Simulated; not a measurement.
# Bi2Te2S, PBE: a self-consistent calculation at fixed positions

Program: an electronic-structure code (development build), plane waves with its own PAW datasets. The cell is strained, with displaced atoms. It was generated, and needn't be a real material.

## Input

Lengths are in Å, energies in eV and positions fractional. Keys for the starting density, mixing and convergence are left out.

```yaml
crystal:
  lattice:
    - [0.030701, -2.006813, 3.56737]
    - [0.94791, -2.096866, -3.718147]
    - [9.876562, -0.27545, -0.078575]
  atoms:
    - { symbol: Bi, position: [0.598406, 0.202426, 0.179693] }
    - { symbol: Bi, position: [0.371581, 0.790909, 0.840117] }
    - { symbol: Te, position: [0.232753, 0.393356, 0.362359] }
    - { symbol: Te, position: [0.786473, 0.570194, 0.636446] }
    - { symbol: S, position: [0.983214, 0.95185, 0.004256] }
kpoints:
  mp_grid: { grid: [5, 5, 2], shift: [0.0, 0.5, 0.5] }
magnetization:
  spin_polarized: false
scf:
  occupations: { method: fermi_dirac }
  lower_state_search: "off"
hamiltonian:
  pseudopotentials: { kind: paw }
  xc: pbe
basis:
  ecutwfc: 420
```

## Result

- Free energy: -39656.0455 eV per cell, -7931.2091 eV per atom (its zero depends on the PAW datasets)
- Energy extrapolated to zero smearing: -39656.0435 eV per cell
- Valence electrons: 68
- k-points at the start of the run: 25
- Spin: not polarised

Electrons near each atom are the smooth valence density's integral over a sphere (radii in Å: Bi 1.40, Te 1.40, S 1.32). The spheres may overlap, only waves up to 11 Å⁻¹ are summed, and the values aren't ionic charges.

| Atom | Electrons |
|---|---|
| Bi 1 | 12.74 |
| Bi 2 | 12.70 |
| Te 3 | 14.09 |
| Te 4 | 14.04 |
| S 5 | 5.30 |

Long-wave Fourier components of the smooth valence density, as its integral over the cell times exp(-iG·r), in electrons:

| h k l | d, Å | Re | Im |
|---|---|---|---|
| 0 0 1 | 9.477 | -0.71 | -1.02 |
| 0 0 2 | 4.739 | -11.3 | 1.16 |
| 0 1 1 | 3.756 | -6.79 | 1.91 |
| 1 -1 0 | 3.636 | -4.17 | -3.21 |
| 0 1 0 | 3.622 | -9.93 | -0.96 |
| 1 -1 -1 | 3.536 | -15.2 | 3.19 |
| 1 0 0 | 3.489 | -6.84 | -1.15 |
| 1 0 1 | 3.458 | -11.0 | 1.39 |
| 0 1 2 | 3.374 | -0.38 | 4.16 |
| 1 -1 1 | 3.268 | -3.06 | -2.42 |
| 0 0 3 | 3.159 | 3.30 | 3.03 |
| 1 0 -1 | 3.117 | 0.00 | -2.80 |
| 0 1 -1 | 3.103 | 36.7 | 4.29 |
| 1 -1 -2 | 3.064 | 33.1 | -0.56 |

This state isn't known to be the ground state.
